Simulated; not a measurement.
# SrSn2S2, BLYP: a self-consistent calculation at fixed positions

Program: an electronic-structure code (development build), plane waves with its own PAW datasets. The cell is a known structure type with other elements put in, then strained and with its atoms displaced. It was generated, and needn't be a real material.

## Input

Lengths are in Å, energies in eV and positions fractional. Keys for the starting density, mixing and convergence are left out.

```yaml
crystal:
  lattice:
    - [2.169391, 3.596375, -0.004736]
    - [-1.962178, 3.47674, -0.03356]
    - [-0.007991, -2.404558, 8.605477]
  atoms:
    - { symbol: Sr, position: [0.93066, 0.054352, 0.001497] }
    - { symbol: Sn, position: [0.145806, 0.246748, 0.663352] }
    - { symbol: Sn, position: [0.725136, 0.817951, 0.363869] }
    - { symbol: S, position: [0.389206, 0.464393, 0.219902] }
    - { symbol: S, position: [0.577096, 0.63348, 0.780837] }
kpoints:
  mp_grid: { grid: [5, 5, 2], shift: [0.0, 0.5, 0.5] }
magnetization:
  spin_polarized: false
scf:
  occupations: { method: gaussian, width: 0.0366 }
  lower_state_search: "off"
hamiltonian:
  pseudopotentials: { kind: paw }
  xc: blyp
basis:
  ecutwfc: 420
```

## Result

- Free energy: -17453.1999 eV per cell, -3490.6400 eV per atom (its zero depends on the PAW datasets)
- Energy extrapolated to zero smearing: -17453.1998 eV per cell
- Valence electrons: 50
- k-points at the start of the run: 25
- Spin: not polarised

Electrons near each atom are the smooth valence density's integral over a sphere (radii in Å: Sr 1.40, Sn 1.40, S 1.32). The spheres may overlap, only waves up to 11 Å⁻¹ are summed, and the values aren't ionic charges.

| Atom | Electrons |
|---|---|
| Sr 1 | 8.11 |
| Sn 2 | 12.32 |
| Sn 3 | 12.24 |
| S 4 | 5.45 |
| S 5 | 5.51 |

Long-wave Fourier components of the smooth valence density, as its integral over the cell times exp(-iG·r), in electrons:

| h k l | d, Å | Re | Im |
|---|---|---|---|
| 0 0 1 | 8.592 | -4.26 | 1.22 |
| 0 0 2 | 4.296 | -7.37 | 0.99 |
| 1 0 0 | 3.624 | 3.66 | 3.59 |
| 1 0 -1 | 3.511 | -7.59 | -5.39 |
| 1 1 -1 | 3.505 | 2.96 | 2.50 |
| 0 1 0 | 3.436 | 3.63 | -0.94 |
| 1 1 0 | 3.396 | -7.70 | -3.23 |
| 0 1 -1 | 3.371 | -9.35 | -0.40 |
| 1 0 1 | 3.190 | 10.7 | 5.10 |
| 1 1 -2 | 3.112 | 11.7 | 5.72 |
| 0 1 1 | 3.036 | 11.3 | -3.58 |
| 1 0 -2 | 2.973 | 20.8 | 10.0 |
| 0 1 -2 | 2.906 | 22.7 | -3.40 |
| 1 1 1 | 2.898 | 23.3 | 0.94 |

This state isn't known to be the ground state.
